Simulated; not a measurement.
# Cs2PdCl4, a composed functional: a self-consistent calculation at fixed positions

Program: an electronic-structure code (development build), plane waves with its own PAW datasets. The cell is strained, with displaced atoms. It was generated, and needn't be a real material.

## Input

Lengths are in Å, energies in eV and positions fractional. Keys for the starting density, mixing and convergence are left out.

```yaml
crystal:
  lattice:
    - [7.274873, -0.039284, 0.001572]
    - [-0.039284, 7.187786, -0.123621]
    - [0.000992, -0.078002, 4.56542]
  atoms:
    - { symbol: Cs, position: [0.01692, 0.501, 0.488224] }
    - { symbol: Cs, position: [0.496127, 0.004723, 0.514725] }
    - { symbol: Pd, position: [0.988361, 0.999024, 0.997014] }
    - { symbol: Cl, position: [0.212242, 0.229804, 0.998515] }
    - { symbol: Cl, position: [0.777399, 0.213848, 0.992566] }
    - { symbol: Cl, position: [0.766084, 0.773003, 0.97165] }
    - { symbol: Cl, position: [0.234345, 0.778988, 0.01127] }
kpoints:
  mp_grid: { grid: [3, 3, 4], shift: [0.0, 0.5, 0.5] }
magnetization:
  spin_polarized: false
scf:
  occupations: { method: fermi_dirac }
  lower_state_search: "off"
hamiltonian:
  pseudopotentials: { kind: paw }
  xc: { exchange: { b88: 0.56, rpw86: 0.44 }, correlation: vwn5 }
basis:
  ecutwfc: 420
```

## Result

- Free energy: -23035.6744 eV per cell, -3290.8106 eV per atom (its zero depends on the PAW datasets)
- Energy extrapolated to zero smearing: -23035.6743 eV per cell
- Valence electrons: 64
- k-points at the start of the run: 18
- Spin: not polarised

Electrons near each atom are the smooth valence density's integral over a sphere (radii in Å: Cs 1.40, Pd 1.40, Cl 1.28). The spheres may overlap, only waves up to 11 Å⁻¹ are summed, and the values aren't ionic charges.

| Atom | Electrons |
|---|---|
| Cs 1 | 6.72 |
| Cs 2 | 6.72 |
| Pd 3 | 17.47 |
| Cl 4 | 6.30 |
| Cl 5 | 6.35 |
| Cl 6 | 6.29 |
| Cl 7 | 6.26 |

Long-wave Fourier components of the smooth valence density, as its integral over the cell times exp(-iG·r), in electrons:

| h k l | d, Å | Re | Im |
|---|---|---|---|
| 1 0 0 | 7.274 | 20.3 | 0.33 |
| 0 1 0 | 7.184 | 20.8 | 0.01 |
| 1 -1 0 | 5.140 | 3.91 | 2.79 |
| 1 1 0 | 5.084 | 3.82 | 1.10 |
| 0 0 1 | 4.563 | 24.9 | 1.23 |
| 0 1 -1 | 3.913 | 17.0 | -0.97 |
| 1 0 1 | 3.866 | 15.0 | 1.15 |
| 1 0 -1 | 3.865 | 17.7 | 1.93 |
| 0 1 1 | 3.794 | 16.3 | 1.24 |
| 2 0 0 | 3.637 | 4.35 | 0.74 |
| 0 2 0 | 3.592 | 4.70 | -0.37 |
| 1 -1 1 | 3.455 | 20.6 | 2.85 |
| 1 1 -1 | 3.438 | 20.9 | 0.65 |
| 1 -1 -1 | 3.372 | 20.4 | 0.73 |

This state isn't known to be the ground state.
